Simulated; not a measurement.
# Sr2RuO4, a composed functional: a self-consistent calculation at fixed positions

Program: an electronic-structure code (development build), plane waves with its own PAW datasets. The cell matches entry 1542588 of the Crystallography Open Database, at 1.014 times its volume per atom.

## Input

Lengths are in Å, energies in eV and positions fractional. Keys for the starting density, mixing and convergence are left out.

```yaml
crystal:
  lattice:
    - [0.0, 3.888563, 0.0]
    - [3.888563, 0.0, 0.0]
    - [1.944281, 1.944281, -6.379814]
  atoms:
    - { symbol: Sr, position: [0.3538, 0.3538, 0.2924] }
    - { symbol: Sr, position: [0.6462, 0.6462, 0.7076] }
    - { symbol: Ru, position: [0.0, 0.0, 0.0] }
    - { symbol: O, position: [0.5, 0.0, 0.0] }
    - { symbol: O, position: [0.0, 0.5, 0.0] }
    - { symbol: O, position: [0.163, 0.163, 0.674] }
    - { symbol: O, position: [0.837, 0.837, 0.326] }
kpoints:
  mp_grid: { grid: [3, 3, 2], shift: [0, 0, 0] }
magnetization:
  spin_polarized: false
scf:
  occupations: { method: gaussian, width: 0.0212 }
hamiltonian:
  pseudopotentials: { kind: paw }
  xc: { exchange: pbe, correlation: pbe, exx: { coeff: 0.389 } }
basis:
  ecutwfc: 420
```

## Result

The hybrid ran on the mesh above. Its free energy and density were then corrected to a 5×5×3 mesh, by adding the change that a PBE run showed between the two meshes.

- Free energy: -15249.4631 eV per cell, -2178.4947 eV per atom (its zero depends on the PAW datasets)
- Valence electrons: 60
- k-points at the start of the run: 8
- Spin: not polarised

Electrons near each atom are the smooth valence density's integral over a sphere (radii in Å: Sr 1.40, Ru 1.40, O 0.95). The spheres may overlap, only waves up to 11 Å⁻¹ are summed, and the values aren't ionic charges.

| Atom | Electrons |
|---|---|
| Sr 1 | 8.05 |
| Sr 2 | 8.05 |
| Ru 3 | 15.77 |
| O 4 | 5.80 |
| O 5 | 5.80 |
| O 6 | 5.69 |
| O 7 | 5.69 |

Long-wave Fourier components of the smooth valence density, as its integral over the cell times exp(-iG·r), in electrons:

| h k l | d, Å | Re | Im |
|---|---|---|---|
| 0 0 1 | 6.380 | 15.8 | 0.00 |
| 0 1 0 | 3.720 | 9.36 | 0.00 |
| 0 1 1 | 3.720 | 9.38 | 0.00 |
| 1 0 0 | 3.720 | 9.36 | 0.00 |
| 1 0 1 | 3.720 | 9.38 | 0.00 |
| 0 0 2 | 3.190 | 5.14 | 0.00 |
| 0 1 2 | 2.870 | 8.31 | 0.00 |
| 0 1 -1 | 2.870 | 8.23 | 0.00 |
| 1 0 2 | 2.870 | 8.31 | 0.00 |
| 1 0 -1 | 2.870 | 8.23 | 0.00 |
| 1 1 1 | 2.750 | 17.1 | 0.00 |
| 1 -1 0 | 2.750 | 17.2 | 0.00 |
| 1 1 0 | 2.525 | -5.70 | 0.00 |
| 1 1 2 | 2.525 | -5.68 | 0.00 |

This state isn't known to be the ground state.
